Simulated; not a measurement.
# La2Pd2K2O6, PBE: a self-consistent calculation at fixed positions

Program: an electronic-structure code (development build), plane waves with its own PAW datasets. The cell matches entry 4307584 of the Crystallography Open Database, at 1.024 times its volume per atom.

## Input

Lengths are in Å, energies in eV and positions fractional. Keys for the starting density, mixing and convergence are left out.

```yaml
crystal:
  lattice:
    - [0.0, 4.015915, 0.0]
    - [6.765366, -2.007958, 0.0]
    - [2.022987, 0.0, -7.224112]
  atoms:
    - { symbol: La, position: [0.65026, 0.30052, 0.91728] }
    - { symbol: La, position: [0.34974, 0.69948, 0.08272] }
    - { symbol: Pd, position: [0.00608, 0.01216, 0.22541] }
    - { symbol: Pd, position: [0.99392, 0.98784, 0.77459] }
    - { symbol: K, position: [0.35744, 0.71488, 0.5652] }
    - { symbol: K, position: [0.64256, 0.28512, 0.4348] }
    - { symbol: O, position: [0.8345, 0.669, 0.8642] }
    - { symbol: O, position: [0.1655, 0.331, 0.1358] }
    - { symbol: O, position: [0.4941, 0.9882, 0.797] }
    - { symbol: O, position: [0.5059, 0.0118, 0.203] }
    - { symbol: O, position: [0.151, 0.302, 0.7138] }
    - { symbol: O, position: [0.849, 0.698, 0.2862] }
kpoints:
  mp_grid: { grid: [5, 3, 3], shift: [0.0, 0.5, 0.5] }
magnetization:
  spin_polarized: false
scf:
  occupations: { method: fermi_dirac }
  lower_state_search: "off"
hamiltonian:
  pseudopotentials: { kind: paw }
  xc: pbe
basis:
  ecutwfc: 420
```

## Result

- Free energy: -32934.8438 eV per cell, -2744.5703 eV per atom (its zero depends on the PAW datasets)
- Energy extrapolated to zero smearing: -32934.8176 eV per cell
- Valence electrons: 112
- k-points at the start of the run: 23
- Spin: not polarised

Electrons near each atom are the smooth valence density's integral over a sphere (radii in Å: La 1.40, Pd 1.40, K 1.40, O 0.95). The spheres may overlap, only waves up to 11 Å⁻¹ are summed, and the values aren't ionic charges.

| Atom | Electrons |
|---|---|
| La 1 | 8.24 |
| La 2 | 8.24 |
| Pd 3 | 17.57 |
| Pd 4 | 17.57 |
| K 5 | 7.87 |
| K 6 | 7.87 |
| O 7 | 5.62 |
| O 8 | 5.62 |
| O 9 | 5.70 |
| O 10 | 5.70 |
| O 11 | 5.61 |
| O 12 | 5.61 |

Long-wave Fourier components of the smooth valence density, as its integral over the cell times exp(-iG·r), in electrons:

| h k l | d, Å | Re | Im |
|---|---|---|---|
| 0 0 1 | 7.224 | 14.5 | 0.00 |
| 0 1 0 | 6.515 | 25.7 | 0.00 |
| 0 1 1 | 5.656 | 5.54 | 0.00 |
| 0 1 -1 | 4.296 | 2.99 | 0.00 |
| 1 0 0 | 3.838 | 13.8 | 0.00 |
| 1 -1 0 | 3.838 | 13.8 | 0.00 |
| 0 0 2 | 3.612 | -30.0 | 0.00 |
| 0 1 2 | 3.597 | -29.6 | 0.00 |
| 1 0 1 | 3.507 | 4.73 | 0.00 |
| 1 -1 -1 | 3.507 | 4.73 | 0.00 |
| 0 2 1 | 3.324 | 1.91 | 0.00 |
| 1 0 -1 | 3.283 | 4.00 | 0.00 |
| 1 -1 1 | 3.283 | 4.00 | 0.00 |
| 0 2 0 | 3.257 | 3.73 | 0.00 |

This state isn't known to be the ground state.
